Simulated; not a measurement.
# O2Er2Se, r2SCAN with spin-orbit coupling: a self-consistent calculation at fixed positions

Program: an electronic-structure code (development build), plane waves with its own PAW datasets. The cell is strained, with displaced atoms. It was generated, and needn't be a real material.

## Input

Lengths are in Å, energies in eV and positions fractional. Keys for the starting density, mixing and convergence are left out.

```yaml
crystal:
  lattice:
    - [4.040616, 0.037506, -0.111589]
    - [-1.987827, 3.441413, -0.029988]
    - [-0.19843, -0.176139, 6.625971]
  atoms:
    - { symbol: O, position: [0.279228, 0.688101, 0.633389] }
    - { symbol: O, position: [0.683227, 0.334905, 0.374085] }
    - { symbol: Er, position: [0.268853, 0.645828, 0.333019], spin: 3, spin_axis: [-0.02992, -0.02656, 0.9992] }
    - { symbol: Er, position: [0.634513, 0.308833, 0.735083], spin: -3, spin_axis: [-0.02992, -0.02656, 0.9992] }
    - { symbol: Se, position: [0.97953, 0.929216, 0.002186] }
kpoints:
  mp_grid: { grid: [5, 5, 3], shift: [0.0, 0.5, 0.0] }
magnetization:
  noncollinear: true
  spin_orbit: true
scf:
  occupations: { method: fermi_dirac }
hamiltonian:
  pseudopotentials: { kind: paw_fr }
  xc: r2scan
basis:
  ecutwfc: 500
```

## Result

- Free energy: -30777.4691 eV per cell, -6155.4938 eV per atom (its zero depends on the PAW datasets)
- Energy extrapolated to zero smearing: -30777.4685 eV per cell
- Valence electrons: 72
- k-points at the start of the run: 75
- Spin: spinor wavefunctions
- Total spin moment of the cell: about (0.0, 0.0, 0.0) μB

Electrons near each atom are the smooth valence density's integral over a sphere (radii in Å: O 0.95, Er 1.40, Se 1.40). The spheres may overlap, only waves up to 11 Å⁻¹ are summed, and the values aren't ionic charges. The spin moments are the program's own, under a smooth weight round each atom that overlaps its neighbours', so an atom can show some of a neighbour's spin and they needn't add up to the total.

| Atom | Electrons | Spin moment (x, y, z), μB |
|---|---|---|
| O 1 | 5.78 | 0.00, 0.00, 0.05 |
| O 2 | 5.71 | 0.00, 0.00, 0.06 |
| Er 3 | 20.08 | -0.09, -0.07, 2.84 |
| Er 4 | 19.77 | 0.09, 0.07, -2.83 |
| Se 5 | 15.20 | 0.00, 0.00, 0.00 |

Long-wave Fourier components of the smooth valence density, as its integral over the cell times exp(-iG·r), in electrons:

| h k l | d, Å | Re | Im |
|---|---|---|---|
| 0 0 1 | 6.612 | -4.70 | 2.47 |
| 1 0 0 | 3.510 | -3.38 | -2.65 |
| 1 -1 0 | 3.460 | -14.1 | -8.08 |
| 0 1 0 | 3.456 | -8.83 | 3.35 |
| 0 0 2 | 3.306 | -11.5 | 10.1 |
| 1 0 -1 | 3.201 | 32.5 | 15.6 |
| 0 1 -1 | 3.129 | 0.33 | -2.50 |
| 1 -1 -1 | 3.096 | 3.90 | -7.70 |
| 1 -1 1 | 3.037 | 37.9 | -5.00 |
| 1 0 1 | 3.008 | -2.19 | 0.14 |
| 0 1 1 | 3.001 | 34.9 | 2.89 |
| 1 0 -2 | 2.502 | 13.4 | -0.50 |
| 0 1 -2 | 2.452 | 20.5 | 16.5 |
| 1 -1 -2 | 2.419 | 23.4 | 9.04 |

This state isn't known to be the ground state. An open f shell has many self-consistent states, and a run often ends in a higher one.
